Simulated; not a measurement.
# Sr4O6Ti2, r2SCAN: a self-consistent calculation at fixed positions

Program: an electronic-structure code (development build), plane waves with its own PAW datasets. The cell is a known structure type with other elements put in, at an estimated volume. It was generated, and needn't be a real material.

## Input

Lengths are in Å, energies in eV and positions fractional. Keys for the starting density, mixing and convergence are left out.

```yaml
crystal:
  lattice:
    - [5.05925, 0.0, 0.0]
    - [4.130534, -2.591711, -11.31941]
    - [4.130534, 2.591711, -11.31941]
  atoms:
    - { symbol: Sr, position: [0.069, 0.364, 0.364], spin: 0.0 }
    - { symbol: Sr, position: [0.569, 0.864, 0.864], spin: 0.0 }
    - { symbol: Sr, position: [0.431, 0.136, 0.136], spin: 0.0 }
    - { symbol: Sr, position: [0.931, 0.636, 0.636], spin: 0.0 }
    - { symbol: O, position: [0.1715, 0.8285, 0.8285], spin: 0.0 }
    - { symbol: O, position: [0.6715, 0.3285, 0.3285], spin: 0.0 }
    - { symbol: O, position: [0.3285, 0.6715, 0.6715], spin: 0.0 }
    - { symbol: O, position: [0.8285, 0.1715, 0.1715], spin: 0.0 }
    - { symbol: Ti, position: [0.25, 0.75, 0.75], spin: 1.0 }
    - { symbol: Ti, position: [0.75, 0.25, 0.25], spin: -1.0 }
    - { symbol: O, position: [0.25, 0.25, 0.25], spin: 0.0 }
    - { symbol: O, position: [0.75, 0.75, 0.75], spin: 0.0 }
kpoints:
  mp_grid: { grid: [4, 4, 4], shift: [0.0, 0.5, 0.5] }
magnetization:
  spin_polarized: true
scf:
  occupations: { method: gaussian, width: 0.0589 }
hamiltonian:
  pseudopotentials: { kind: paw }
  xc: r2scan
basis:
  ecutwfc: 500
```

## Result

- Free energy: -22654.5213 eV per cell, -1887.8768 eV per atom (its zero depends on the PAW datasets)
- Energy extrapolated to zero smearing: -22654.5184 eV per cell
- Valence electrons: 100
- k-points at the start of the run: 22
- Spin: collinear
- Total spin moment of the cell: about 0.0 μB

Electrons near each atom are the smooth valence density's integral over a sphere (radii in Å: Sr 1.40, O 0.95, Ti 1.40). The spheres may overlap, only waves up to 11 Å⁻¹ are summed, and the values aren't ionic charges. The spin moments are the program's own, from other spheres that don't overlap.

| Atom | Electrons | Spin moment, μB |
|---|---|---|
| Sr 1 | 8.02 | 0.00 |
| Sr 2 | 8.02 | 0.00 |
| Sr 3 | 8.02 | 0.00 |
| Sr 4 | 8.02 | 0.00 |
| O 5 | 5.76 | -0.02 |
| O 6 | 5.76 | 0.02 |
| O 7 | 5.76 | -0.02 |
| O 8 | 5.76 | 0.02 |
| Ti 9 | 11.57 | 0.59 |
| Ti 10 | 11.57 | -0.59 |
| O 11 | 5.57 | 0.00 |
| O 12 | 5.57 | 0.00 |

Long-wave Fourier components of the smooth valence density, as its integral over the cell times exp(-iG·r), in electrons:

| h k l | d, Å | Re | Im |
|---|---|---|---|
| 0 1 1 | 11.319 | -52.9 | 0.00 |
| 0 2 2 | 5.660 | -6.02 | 0.00 |
| 0 3 3 | 3.773 | 3.27 | 0.00 |
| 1 0 1 | 3.602 | 6.16 | 0.00 |
| 1 1 0 | 3.602 | 6.16 | 0.00 |
| 1 1 2 | 3.537 | -5.45 | 0.00 |
| 1 2 1 | 3.537 | -5.45 | 0.00 |
| 1 0 -1 | 3.337 | -22.3 | 0.00 |
| 1 -1 0 | 3.337 | -22.3 | 0.00 |
| 1 2 3 | 3.188 | 13.2 | 0.00 |
| 1 3 2 | 3.188 | 13.2 | 0.00 |
| 1 -2 -1 | 2.909 | 15.9 | 0.00 |
| 1 -1 -2 | 2.909 | 15.9 | 0.00 |
| 0 4 4 | 2.830 | 25.2 | 0.00 |

This state isn't known to be the ground state.
